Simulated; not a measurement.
# Ga4Ca2Al4, PBE: a self-consistent calculation at fixed positions

Program: an electronic-structure code (development build), plane waves with its own PAW datasets. The cell is strained, with displaced atoms. It was generated, and needn't be a real material.

## Input

Lengths are in Å, energies in eV and positions fractional. Keys for the starting density, mixing and convergence are left out.

```yaml
crystal:
  lattice:
    - [-2.2424, 2.18162, 5.482822]
    - [4.398801, 0.002082, -0.034209]
    - [0.004164, 8.773815, -0.016766]
  atoms:
    - { symbol: Ga, position: [0.78302, 0.397315, 0.303103] }
    - { symbol: Ga, position: [0.787202, 0.368653, 0.786491] }
    - { symbol: Ga, position: [0.212702, 0.630758, 0.173387] }
    - { symbol: Ga, position: [0.22224, 0.602108, 0.69382] }
    - { symbol: Ca, position: [0.999096, 0.989501, 0.005379] }
    - { symbol: Ca, position: [0.023321, 0.99719, 0.490118] }
    - { symbol: Al, position: [0.49508, 0.241778, 0.622692] }
    - { symbol: Al, position: [0.495683, 0.297564, 0.128342] }
    - { symbol: Al, position: [0.476277, 0.753754, 0.866134] }
    - { symbol: Al, position: [0.525623, 0.77556, 0.364211] }
kpoints:
  mp_grid: { grid: [4, 5, 3], shift: [0.0, 0.0, 0.5] }
magnetization:
  spin_polarized: false
scf:
  occupations: { method: fermi_dirac }
  lower_state_search: "off"
hamiltonian:
  pseudopotentials: { kind: paw }
  xc: pbe
basis:
  ecutwfc: 420
```

## Result

- Free energy: -20918.6752 eV per cell, -2091.8675 eV per atom (its zero depends on the PAW datasets)
- Energy extrapolated to zero smearing: -20918.6230 eV per cell
- Valence electrons: 84
- k-points at the start of the run: 31
- Spin: not polarised

Electrons near each atom are the smooth valence density's integral over a sphere (radii in Å: Ga 1.40, Ca 1.40, Al 1.40). The spheres may overlap, only waves up to 11 Å⁻¹ are summed, and the values aren't ionic charges.

| Atom | Electrons |
|---|---|
| Ga 1 | 12.25 |
| Ga 2 | 12.13 |
| Ga 3 | 12.20 |
| Ga 4 | 12.24 |
| Ca 5 | 8.40 |
| Ca 6 | 8.38 |
| Al 7 | 2.03 |
| Al 8 | 1.96 |
| Al 9 | 2.04 |
| Al 10 | 1.97 |

Long-wave Fourier components of the smooth valence density, as its integral over the cell times exp(-iG·r), in electrons:

| h k l | d, Å | Re | Im |
|---|---|---|---|
| 0 0 1 | 8.154 | 0.19 | 0.05 |
| 1 0 1 | 5.598 | 1.33 | -2.42 |
| 1 0 0 | 5.469 | 18.2 | -1.28 |
| 1 -1 0 | 4.103 | -20.0 | -1.22 |
| 0 0 2 | 4.077 | -18.2 | -3.94 |
| 1 0 2 | 4.066 | -18.6 | -4.86 |
| 0 1 0 | 4.059 | -17.3 | 0.58 |
| 1 0 -1 | 3.922 | -0.18 | -0.61 |
| 1 -1 1 | 3.877 | -4.52 | 0.17 |
| 0 1 1 | 3.861 | 2.79 | 1.05 |
| 1 -1 -1 | 3.485 | 2.69 | 3.07 |
| 0 1 -1 | 3.442 | -1.91 | 2.96 |
| 0 1 2 | 3.107 | 45.5 | 5.96 |
| 1 -1 2 | 3.105 | 45.2 | 3.12 |

This state isn't known to be the ground state.
